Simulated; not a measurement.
# Ba2Zn2S2O2, a composed functional: a self-consistent calculation at fixed positions

Program: an electronic-structure code (development build), plane waves with its own PAW datasets. The cell is strained, with displaced atoms. It was generated, and needn't be a real material.

## Input

Lengths are in Å, energies in eV and positions fractional. Keys for the starting density, mixing and convergence are left out.

```yaml
crystal:
  lattice:
    - [3.940038, -0.016165, 0.018673]
    - [1.996241, -6.426911, 0.002505]
    - [-0.028833, -0.006502, -6.113374]
  atoms:
    - { symbol: Ba, position: [0.348612, 0.234803, 0.758997] }
    - { symbol: Ba, position: [0.600969, 0.792966, 0.232154] }
    - { symbol: Zn, position: [0.113195, 0.801997, 0.746882] }
    - { symbol: Zn, position: [0.905961, 0.176529, 0.240701] }
    - { symbol: S, position: [0.67081, 0.609171, 0.758341] }
    - { symbol: S, position: [0.303995, 0.401308, 0.238195] }
    - { symbol: O, position: [0.010384, 0.995111, 0.001626] }
    - { symbol: O, position: [0.009766, 0.992405, 0.517325] }
kpoints:
  mp_grid: { grid: [3, 2, 2], shift: [0, 0, 0] }
magnetization:
  spin_polarized: false
scf:
  occupations: { method: fermi_dirac }
hamiltonian:
  pseudopotentials: { kind: paw }
  xc: { preset: r2scan0, exx: 0.396 }
basis:
  ecutwfc: 500
```

## Result

The hybrid ran on the mesh above. Its free energy and density were then corrected to a 5×3×3 mesh, by adding the change that an r2SCAN run showed between the two meshes.

- Free energy: -21534.3033 eV per cell, -2691.7879 eV per atom (its zero depends on the PAW datasets)
- Valence electrons: 68
- k-points at the start of the run: 8
- Spin: not polarised

Electrons near each atom are the smooth valence density's integral over a sphere (radii in Å: Ba 1.40, Zn 1.40, S 1.32, O 0.95). The spheres may overlap, only waves up to 11 Å⁻¹ are summed, and the values aren't ionic charges.

| Atom | Electrons |
|---|---|
| Ba 1 | 7.34 |
| Ba 2 | 7.37 |
| Zn 3 | 11.90 |
| Zn 4 | 11.65 |
| S 5 | 5.51 |
| S 6 | 5.41 |
| O 7 | 5.76 |
| O 8 | 5.73 |

Long-wave Fourier components of the smooth valence density, as the integral over the cell of the density times exp(-iG·r), in electrons:

| h k l | d, Å | Re | Im |
|---|---|---|---|
| 0 1 0 | 6.419 | 14.4 | 1.05 |
| 0 0 1 | 6.113 | 2.31 | 0.63 |
| 0 1 1 | 4.432 | -12.2 | -2.05 |
| 0 1 -1 | 4.422 | 12.2 | 0.97 |
| 1 1 0 | 3.775 | 16.8 | -0.81 |
| 1 0 0 | 3.758 | 15.4 | -2.86 |
| 1 1 -1 | 3.224 | 6.84 | -0.92 |
| 1 0 -1 | 3.215 | -10.8 | 0.14 |
| 0 2 0 | 3.209 | -8.12 | 0.25 |
| 1 1 1 | 3.200 | -7.42 | -0.16 |
| 1 0 1 | 3.188 | 10.1 | 0.61 |
| 0 0 2 | 3.057 | -20.1 | -2.94 |
| 1 2 0 | 2.910 | 13.5 | 0.00 |
| 1 -1 0 | 2.887 | 12.7 | 0.98 |

This state isn't known to be the ground state.
